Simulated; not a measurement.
# Ni2Cl2O2, PBE with spin-orbit coupling: a self-consistent calculation at fixed positions

Program: an electronic-structure code (development build), plane waves with its own PAW datasets. The cell is a known structure type with other elements put in, at an estimated volume. It was generated, and needn't be a real material.

## Input

Lengths are in Å, energies in eV and positions fractional. Keys for the starting density, mixing and convergence are left out.

```yaml
crystal:
  lattice:
    - [3.729017, 0.0, 0.0]
    - [0.0, 7.607194, 0.0]
    - [0.0, 0.0, 3.281535]
  atoms:
    - { symbol: Ni, position: [0.0, 0.097, 0.5], spin: 2, spin_axis: [1.0, 0.0, 0.0] }
    - { symbol: Ni, position: [0.5, 0.903, 0.0], spin: 2, spin_axis: [-0.5, 0.86602, 0.0] }
    - { symbol: Cl, position: [0.0, 0.305, 0.0] }
    - { symbol: Cl, position: [0.5, 0.695, 0.5] }
    - { symbol: O, position: [0.0, 0.917, 0.0] }
    - { symbol: O, position: [0.5, 0.083, 0.5] }
kpoints:
  mp_grid: { grid: [5, 3, 6], shift: [0.5, 0.0, 0.5] }
magnetization:
  noncollinear: true
  spin_orbit: true
scf:
  occupations: { method: cold, width: 0.0352 }
hamiltonian:
  pseudopotentials: { kind: paw_fr }
  xc: pbe
basis:
  ecutwfc: 420
```

## Result

- Free energy: -14972.1910 eV per cell, -2495.3652 eV per atom (its zero depends on the PAW datasets)
- Energy extrapolated to zero smearing: -14972.1909 eV per cell
- Valence electrons: 62
- k-points at the start of the run: 48
- Spin: spinor wavefunctions
- Total spin moment of the cell: about (0.1, 0.2, 0.0) μB

Electrons near each atom are the smooth valence density's integral over a sphere (radii in Å: Ni 1.38, Cl 1.28, O 0.95). The spheres may overlap, only waves up to 11 Å⁻¹ are summed, and the values aren't ionic charges. The spin moments are the program's own, under a smooth weight round each atom that overlaps its neighbours', so an atom can show some of a neighbour's spin and they needn't add up to the total.

| Atom | Electrons | Spin moment (x, y, z), μB |
|---|---|---|
| Ni 1 | 18.13 | 0.79, -0.31, 0.00 |
| Ni 2 | 18.13 | -0.69, 0.49, 0.00 |
| Cl 3 | 6.19 | 0.12, -0.05, 0.00 |
| Cl 4 | 6.19 | -0.10, 0.07, 0.00 |
| O 5 | 5.62 | -0.04, 0.06, 0.00 |
| O 6 | 5.62 | 0.07, 0.00, 0.00 |

Long-wave Fourier components of the smooth valence density, as its integral over the cell times exp(-iG·r), in electrons:

| h k l | d, Å | Re | Im |
|---|---|---|---|
| 0 1 0 | 7.607 | 33.5 | 0.00 |
| 0 2 0 | 3.804 | 8.07 | 0.00 |
| 1 1 0 | 3.348 | 0.00 | -18.9 |
| 1 -1 0 | 3.348 | 0.00 | 18.9 |
| 0 1 1 | 3.013 | 0.00 | 13.1 |
| 0 1 -1 | 3.013 | 0.00 | 13.1 |
| 1 2 0 | 2.663 | 0.00 | -13.3 |
| 1 -2 0 | 2.663 | 0.00 | 13.3 |
| 0 3 0 | 2.536 | -1.77 | 0.00 |
| 0 2 1 | 2.485 | 0.00 | 32.6 |
| 0 2 -1 | 2.485 | 0.00 | 32.6 |
| 1 0 1 | 2.463 | -11.7 | 0.00 |
| 1 0 -1 | 2.463 | -11.7 | 0.00 |
| 1 1 1 | 2.344 | -14.4 | 0.00 |

This state isn't known to be the ground state.
